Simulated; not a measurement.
# P2DyAl2, PBE: a self-consistent calculation at fixed positions

Program: an electronic-structure code (development build), plane waves with its own PAW datasets. The cell is a known structure type with other elements put in, then strained and with its atoms displaced. It was generated, and needn't be a real material.

## Input

Lengths are in Å, energies in eV and positions fractional. Keys for the starting density, mixing and convergence are left out.

```yaml
crystal:
  lattice:
    - [4.543772, 0.01645, 0.007735]
    - [-2.25764, 3.732139, 0.012158]
    - [0.012141, 0.029046, 6.474147]
  atoms:
    - { symbol: P, position: [0.376014, 0.647451, 0.284534] }
    - { symbol: P, position: [0.704234, 0.36801, 0.765617] }
    - { symbol: Dy, position: [0.019229, 0.994915, 0.933312] }
    - { symbol: Al, position: [0.354381, 0.619707, 0.620842] }
    - { symbol: Al, position: [0.609028, 0.330025, 0.397443] }
kpoints:
  mp_grid: { grid: [5, 5, 3], shift: [0.0, 0.0, 0.5] }
magnetization:
  spin_polarized: false
scf:
  occupations: { method: fermi_dirac }
  lower_state_search: "off"
hamiltonian:
  pseudopotentials: { kind: paw }
  xc: pbe
basis:
  ecutwfc: 420
```

## Result

- Free energy: -13189.7684 eV per cell, -2637.9537 eV per atom (its zero depends on the PAW datasets)
- Energy extrapolated to zero smearing: -13189.3901 eV per cell
- Valence electrons: 36
- k-points at the start of the run: 38
- Spin: not polarised

Electrons near each atom are the smooth valence density's integral over a sphere (radii in Å: P 1.39, Dy 1.40, Al 1.40). The spheres may overlap, only waves up to 11 Å⁻¹ are summed, and the values aren't ionic charges.

| Atom | Electrons |
|---|---|
| P 1 | 4.64 |
| P 2 | 4.67 |
| Dy 3 | 17.96 |
| Al 4 | 2.30 |
| Al 5 | 2.18 |

Long-wave Fourier components of the smooth valence density, as its integral over the cell times exp(-iG·r), in electrons:

| h k l | d, Å | Re | Im |
|---|---|---|---|
| 0 0 1 | 6.474 | 12.4 | 7.53 |
| 1 0 0 | 3.896 | 10.4 | -1.25 |
| 1 -1 0 | 3.871 | 12.6 | -1.81 |
| 0 1 0 | 3.740 | 9.86 | 0.45 |
| 1 0 1 | 3.349 | 11.1 | 5.63 |
| 1 0 -1 | 3.327 | 15.6 | -7.35 |
| 1 -1 -1 | 3.324 | 8.26 | -7.20 |
| 1 -1 1 | 3.320 | 16.3 | 2.15 |
| 0 1 1 | 3.251 | 15.3 | 5.14 |
| 0 0 2 | 3.237 | 5.12 | 11.4 |
| 0 1 -1 | 3.226 | 10.5 | -5.10 |
| 1 0 2 | 2.499 | 9.24 | 6.51 |
| 1 -1 -2 | 2.485 | 6.76 | -9.15 |
| 1 -1 2 | 2.481 | 8.96 | 6.74 |

This state isn't known to be the ground state.
